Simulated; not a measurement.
# Sr2Fe2O4, r2SCAN +U: a self-consistent calculation at fixed positions

Program: an electronic-structure code (development build), plane waves with its own PAW datasets. The cell matches entry 4124111 of the Crystallography Open Database, at 1.045 times its volume per atom.

## Input

Lengths are in Å, energies in eV and positions fractional. Keys for the starting density, mixing and convergence are left out.

```yaml
crystal:
  lattice:
    - [4.04999277, 0.0, 0.0]
    - [0.0, 4.04999277, 0.0]
    - [0.0, 0.0, 7.05222177]
  atoms:
    - { symbol: Sr, position: [0.5, 0.5, 0.25] }
    - { symbol: Sr, position: [0.5, 0.5, 0.75] }
    - { symbol: Fe, position: [0.0, 0.0, 0.0], spin: 4.0 }
    - { symbol: Fe, position: [0.0, 0.0, 0.5], spin: -4.0 }
    - { symbol: O, position: [0.5, 0.0, 0.0] }
    - { symbol: O, position: [0.5, 0.0, 0.5] }
    - { symbol: O, position: [0.0, 0.5, 0.0] }
    - { symbol: O, position: [0.0, 0.5, 0.5] }
kpoints:
  mp_grid: { grid: [5, 5, 3], shift: [0.5, 0.5, 0.0] }
magnetization:
  spin_polarized: true
scf:
  occupations: { method: fermi_dirac, width: 0.0822 }
hamiltonian:
  pseudopotentials: { kind: paw }
  xc: r2scan
  hubbard:
    projectors: all-electron-ortho-atomic
    sites: [{ species: Fe, l: d, u_eff: 4.04 }]
basis:
  ecutwfc: 500
```

## Result

- Free energy: -18361.3187 eV per cell, -2295.1648 eV per atom (its zero depends on the PAW datasets)
- Energy extrapolated to zero smearing: -18361.3162 eV per cell
- Valence electrons: 76
- k-points at the start of the run: 12
- Spin: collinear
- Total spin moment of the cell: about 0.0 μB

Electrons near each atom are the smooth valence density's integral over a sphere (radii in Å: Sr 1.40, Fe 1.40, O 0.95). The spheres may overlap, only waves up to 11 Å⁻¹ are summed, and the values aren't ionic charges. The spin moments are the program's own, from other spheres that don't overlap.

| Atom | Electrons | Spin moment, μB |
|---|---|---|
| Sr 1 | 8.08 | 0.00 |
| Sr 2 | 8.08 | 0.00 |
| Fe 3 | 15.52 | 3.46 |
| Fe 4 | 15.52 | -3.46 |
| O 5 | 5.72 | 0.12 |
| O 6 | 5.72 | -0.12 |
| O 7 | 5.72 | 0.12 |
| O 8 | 5.72 | -0.12 |

Long-wave Fourier components of the smooth valence density, as its integral over the cell times exp(-iG·r), in electrons:

| h k l | d, Å | Re | Im |
|---|---|---|---|
| 0 1 0 | 4.050 | 13.2 | 0.00 |
| 1 0 0 | 4.050 | 13.2 | 0.00 |
| 0 0 2 | 3.526 | 33.4 | 0.00 |
| 1 1 0 | 2.864 | 13.1 | 0.00 |
| 1 -1 0 | 2.864 | 13.1 | 0.00 |
| 0 1 2 | 2.659 | 28.9 | 0.00 |
| 0 1 -2 | 2.659 | 28.9 | 0.00 |
| 1 0 2 | 2.659 | 28.9 | 0.00 |
| 1 0 -2 | 2.659 | 28.9 | 0.00 |
| 1 1 2 | 2.223 | -1.35 | 0.00 |
| 1 1 -2 | 2.223 | -1.35 | 0.00 |
| 1 -1 2 | 2.223 | -1.35 | 0.00 |
| 1 -1 -2 | 2.223 | -1.35 | 0.00 |
| 0 2 0 | 2.025 | 34.4 | 0.00 |

This state isn't known to be the ground state.
